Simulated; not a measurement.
# Pb2Ti2O6, r2SCAN +U: a self-consistent calculation at fixed positions

Program: an electronic-structure code (development build), plane waves with its own PAW datasets. The cell matches entry 2107530 of the Crystallography Open Database, at 0.969 times its volume per atom.

## Input

Lengths are in Å, energies in eV and positions fractional. Keys for the starting density, mixing and convergence are left out.

```yaml
crystal:
  lattice:
    - [3.92306435, 0.0, 3.92306435]
    - [0.0, 3.92306435, 0.0]
    - [3.92306435, 0.0, -3.92306435]
  atoms:
    - { symbol: Pb, position: [0.0, 0.0, 0.0] }
    - { symbol: Pb, position: [0.5, 0.0, 0.5] }
    - { symbol: Ti, position: [0.0, 0.5, 0.5] }
    - { symbol: Ti, position: [0.5, 0.5, 0.0] }
    - { symbol: O, position: [0.25, 0.5, 0.75] }
    - { symbol: O, position: [0.75, 0.5, 0.25] }
    - { symbol: O, position: [0.0, 0.0, 0.5] }
    - { symbol: O, position: [0.5, 0.0, 0.0] }
    - { symbol: O, position: [0.25, 0.5, 0.25] }
    - { symbol: O, position: [0.75, 0.5, 0.75] }
kpoints:
  mp_grid: { grid: [3, 5, 3], shift: [0.0, 0.0, 0.0] }
magnetization:
  spin_polarized: false
scf:
  occupations: { method: cold, width: 0.2094 }
hamiltonian:
  pseudopotentials: { kind: paw }
  xc: r2scan
  hubbard:
    projectors: all-electron-ortho-atomic
    sites: [{ species: Ti, l: d, u: 7.78, j: 0.97 }]
basis:
  ecutwfc: 500
```

## Result

- Free energy: -32260.5502 eV per cell, -3226.0550 eV per atom (its zero depends on the PAW datasets)
- Energy extrapolated to zero smearing: -32260.5502 eV per cell
- Valence electrons: 88
- k-points at the start of the run: 9
- Spin: not polarised

Electrons near each atom are the smooth valence density's integral over a sphere (radii in Å: Pb 1.40, Ti 1.40, O 0.95). The spheres may overlap, only waves up to 11 Å⁻¹ are summed, and the values aren't ionic charges.

| Atom | Electrons |
|---|---|
| Pb 1 | 11.80 |
| Pb 2 | 11.80 |
| Ti 3 | 11.75 |
| Ti 4 | 11.75 |
| O 5 | 5.79 |
| O 6 | 5.79 |
| O 7 | 5.78 |
| O 8 | 5.78 |
| O 9 | 5.79 |
| O 10 | 5.79 |

Eigenvalues of the Hubbard occupation matrices (for one spin):

- Ti 3 3d: 0.13 0.13 0.13 0.29 0.29
- Ti 4 3d: 0.13 0.13 0.13 0.29 0.29

Long-wave Fourier components of the smooth valence density, as its integral over the cell times exp(-iG·r), in electrons:

| h k l | d, Å | Re | Im |
|---|---|---|---|
| 0 1 0 | 3.923 | -8.47 | 0.00 |
| 1 0 1 | 3.923 | -8.47 | 0.00 |
| 1 0 -1 | 3.923 | -8.47 | 0.00 |
| 0 0 2 | 2.774 | 18.2 | 0.00 |
| 1 1 1 | 2.774 | 18.2 | 0.00 |
| 1 1 -1 | 2.774 | 18.2 | 0.00 |
| 1 -1 1 | 2.774 | 18.2 | 0.00 |
| 1 -1 -1 | 2.774 | 18.2 | 0.00 |
| 2 0 0 | 2.774 | 18.2 | 0.00 |
| 0 1 2 | 2.265 | 21.2 | 0.00 |
| 0 1 -2 | 2.265 | 21.2 | 0.00 |
| 2 1 0 | 2.265 | 21.2 | 0.00 |
| 2 -1 0 | 2.265 | 21.2 | 0.00 |
| 0 2 0 | 1.962 | 35.5 | 0.00 |

This state isn't known to be the ground state.
